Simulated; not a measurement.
# Ba6Ca3Te3O18, r2SCAN: a self-consistent calculation at fixed positions

Program: an electronic-structure code (development build), plane waves with its own PAW datasets. The cell is a slab in vacuum. It was generated, and needn't be a real material.

## Input

Lengths are in Å, energies in eV and positions fractional. Keys for the starting density, mixing and convergence are left out.

```yaml
crystal:
  lattice:
    - [6.008195, 0.0, 0.0]
    - [3.230947, 5.13075, 0.0]
    - [0.0, 0.0, 30.53439086]
  atoms:
    - { symbol: Ba, position: [0.546526, 0.510619, 0.39742124] }
    - { symbol: Ba, position: [0.829628, 0.898339, 0.55564153] }
    - { symbol: Ba, position: [0.142025, 0.204703, 0.71745679] }
    - { symbol: Ba, position: [0.871284, 0.872661, 0.32247266] }
    - { symbol: Ba, position: [0.184903, 0.184634, 0.47818505] }
    - { symbol: Ba, position: [0.459779, 0.571383, 0.63531087] }
    - { symbol: Ca, position: [0.172167, 0.241367, 0.35763272] }
    - { symbol: Ca, position: [0.520568, 0.529778, 0.51513765] }
    - { symbol: Ca, position: [0.818554, 0.87306, 0.67402139] }
    - { symbol: Te, position: [0.520169, 0.544712, 0.27837464] }
    - { symbol: Te, position: [0.870886, 0.864887, 0.43816] }
    - { symbol: Te, position: [0.149758, 0.238514, 0.60029833] }
    - { symbol: O, position: [0.533513, 0.027885, 0.40142498] }
    - { symbol: O, position: [0.832616, 0.369235, 0.56111886] }
    - { symbol: O, position: [0.133678, 0.707047, 0.72162536] }
    - { symbol: O, position: [0.391173, 0.380957, 0.31525307] }
    - { symbol: O, position: [0.704408, 0.686853, 0.47653345] }
    - { symbol: O, position: [0.984523, 0.081498, 0.62963162] }
    - { symbol: O, position: [0.831163, 0.365207, 0.32062985] }
    - { symbol: O, position: [0.15549, 0.734405, 0.47155226] }
    - { symbol: O, position: [0.406641, 0.089265, 0.63427491] }
    - { symbol: O, position: [0.997752, 0.026447, 0.39864346] }
    - { symbol: O, position: [0.287139, 0.389556, 0.55163367] }
    - { symbol: O, position: [0.649394, 0.666967, 0.71854467] }
    - { symbol: O, position: [0.981508, 0.569204, 0.40030248] }
    - { symbol: O, position: [0.338391, 0.905942, 0.55694864] }
    - { symbol: O, position: [0.617536, 0.227926, 0.71817793] }
    - { symbol: O, position: [0.362634, 0.851175, 0.3166772] }
    - { symbol: O, position: [0.703909, 0.184211, 0.47113276] }
    - { symbol: O, position: [0.983123, 0.501739, 0.62921378] }
kpoints:
  mp_grid: { grid: [4, 4, 1], shift: [0.0, 0.5, 0.0] }
magnetization:
  spin_polarized: false
scf:
  occupations: { method: methfessel_paxton, width: 0.2916 }
  lower_state_search: "off"
hamiltonian:
  pseudopotentials: { kind: paw }
  xc: r2scan
efield:
  axis: 3
  dipole_correction: true
basis:
  ecutwfc: 500
```

## Result

- Free energy: -72485.8107 eV per cell, -2416.1937 eV per atom (its zero depends on the PAW datasets)
- Energy extrapolated to zero smearing: -72485.8254 eV per cell
- Valence electrons: 246
- k-points at the start of the run: 8
- Spin: not polarised

Electrons near each atom are the smooth valence density's integral over a sphere (radii in Å: Ba 1.40, Ca 1.40, Te 1.40, O 0.95). The spheres may overlap, only waves up to 11 Å⁻¹ are summed, and the values aren't ionic charges.

| Atom | Electrons |
|---|---|
| Ba 1 | 7.37 |
| Ba 2 | 7.34 |
| Ba 3 | 7.29 |
| Ba 4 | 7.34 |
| Ba 5 | 7.36 |
| Ba 6 | 7.33 |
| Ca 7 | 8.84 |
| Ca 8 | 8.90 |
| Ca 9 | 8.70 |
| Te 10 | 14.42 |
| Te 11 | 15.28 |
| Te 12 | 16.38 |
| O 13 | 5.69 |
| O 14 | 5.74 |
| O 15 | 5.38 |
| O 16 | 5.73 |
| O 17 | 5.66 |
| O 18 | 5.78 |
| O 19 | 5.70 |
| O 20 | 5.87 |
| O 21 | 6.00 |
| O 22 | 5.76 |
| O 23 | 5.67 |
| O 24 | 5.37 |
| O 25 | 5.79 |
| O 26 | 5.66 |
| O 27 | 5.36 |
| O 28 | 5.67 |
| O 29 | 5.78 |
| O 30 | 6.08 |

Long-wave Fourier components of the smooth valence density, as its integral over the cell times exp(-iG·r), in electrons:

| h k l | d, Å | Re | Im |
|---|---|---|---|
| 0 0 1 | 30.534 | -163 | 1.23 |
| 0 0 2 | 15.267 | 12.6 | 1.37 |
| 0 0 3 | 10.178 | 48.6 | -2.82 |
| 0 0 4 | 7.634 | -10.8 | -0.06 |
| 0 0 5 | 6.107 | -18.7 | -1.40 |
| 1 1 0 | 5.284 | 2.67 | -3.92 |
| 1 1 1 | 5.206 | 5.18 | -17.4 |
| 1 1 -1 | 5.206 | 3.03 | 17.7 |
| 0 1 0 | 5.131 | -5.06 | -3.66 |
| 0 0 6 | 5.089 | -6.52 | 13.1 |
| 1 0 0 | 5.084 | 5.92 | 3.29 |
| 0 1 1 | 5.060 | 4.97 | 14.6 |
| 0 1 -1 | 5.060 | -11.8 | -6.92 |
| 1 0 1 | 5.015 | -5.55 | 11.8 |

This state isn't known to be the ground state.
